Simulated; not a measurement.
# Ge2Ag6S6, r2SCAN: a self-consistent calculation at fixed positions

Program: an electronic-structure code (development build), plane waves with its own PAW datasets. The cell is a known structure type with other elements put in, at an estimated volume. It was generated, and needn't be a real material.

## Input

Lengths are in Å, energies in eV and positions fractional. Keys for the starting density, mixing and convergence are left out.

```yaml
crystal:
  lattice:
    - [5.389238, 3.111478, 2.785166]
    - [-5.389238, 3.111478, 2.785166]
    - [0.0, -6.222955, 2.785166]
  atoms:
    - { symbol: Ge, position: [0.0, 0.0, 0.0] }
    - { symbol: Ge, position: [0.5, 0.5, 0.5] }
    - { symbol: Ag, position: [0.4789, 0.2835, 0.9216] }
    - { symbol: Ag, position: [0.9216, 0.4789, 0.2835] }
    - { symbol: Ag, position: [0.2835, 0.9216, 0.4789] }
    - { symbol: Ag, position: [0.4216, 0.7835, 0.9789] }
    - { symbol: Ag, position: [0.7835, 0.9789, 0.4216] }
    - { symbol: Ag, position: [0.9789, 0.4216, 0.7835] }
    - { symbol: S, position: [0.5819, 0.2462, 0.2717] }
    - { symbol: S, position: [0.2717, 0.5819, 0.2462] }
    - { symbol: S, position: [0.2462, 0.2717, 0.5819] }
    - { symbol: S, position: [0.7717, 0.7462, 0.0819] }
    - { symbol: S, position: [0.7462, 0.0819, 0.7717] }
    - { symbol: S, position: [0.0819, 0.7717, 0.7462] }
kpoints:
  mp_grid: { grid: [3, 3, 3], shift: [0.0, 0.0, 0.0] }
magnetization:
  spin_polarized: false
scf:
  occupations: { method: fermi_dirac, width: 0.0585 }
  lower_state_search: "off"
hamiltonian:
  pseudopotentials: { kind: paw }
  xc: r2scan
basis:
  ecutwfc: 500
```

## Result

- Free energy: -59665.6740 eV per cell, -4261.8339 eV per atom (its zero depends on the PAW datasets)
- Energy extrapolated to zero smearing: -59665.6158 eV per cell
- Valence electrons: 178
- k-points at the start of the run: 6
- Spin: not polarised

Electrons near each atom are the smooth valence density's integral over a sphere (radii in Å: Ge 1.40, Ag 1.40, S 1.32). The spheres may overlap, only waves up to 11 Å⁻¹ are summed, and the values aren't ionic charges.

| Atom | Electrons |
|---|---|
| Ge 1 | 12.97 |
| Ge 2 | 12.97 |
| Ag 3 | 18.08 |
| Ag 4 | 18.08 |
| Ag 5 | 18.08 |
| Ag 6 | 18.08 |
| Ag 7 | 18.08 |
| Ag 8 | 18.08 |
| S 9 | 5.43 |
| S 10 | 5.43 |
| S 11 | 5.43 |
| S 12 | 5.43 |
| S 13 | 5.43 |
| S 14 | 5.43 |

Long-wave Fourier components of the smooth valence density, as its integral over the cell times exp(-iG·r), in electrons:

| h k l | d, Å | Re | Im |
|---|---|---|---|
| 0 1 -1 | 5.389 | -15.9 | 0.00 |
| 1 0 -1 | 5.389 | -15.9 | 0.00 |
| 1 -1 0 | 5.389 | -15.9 | 0.00 |
| 1 1 0 | 3.813 | 8.82 | -3.16 |
| 0 1 1 | 3.813 | 8.82 | -3.16 |
| 1 0 1 | 3.813 | 8.82 | -3.16 |
| 0 2 -1 | 3.250 | -32.9 | 16.1 |
| 1 -2 0 | 3.250 | 32.9 | 16.1 |
| 2 0 -1 | 3.250 | 32.9 | -16.1 |
| 2 -1 0 | 3.250 | -32.9 | 16.1 |
| 0 1 -2 | 3.250 | 32.9 | 16.1 |
| 1 0 -2 | 3.250 | -32.9 | -16.1 |
| 0 2 0 | 3.113 | 27.1 | 35.5 |
| 2 0 0 | 3.113 | 27.1 | 35.5 |

This state isn't known to be the ground state.
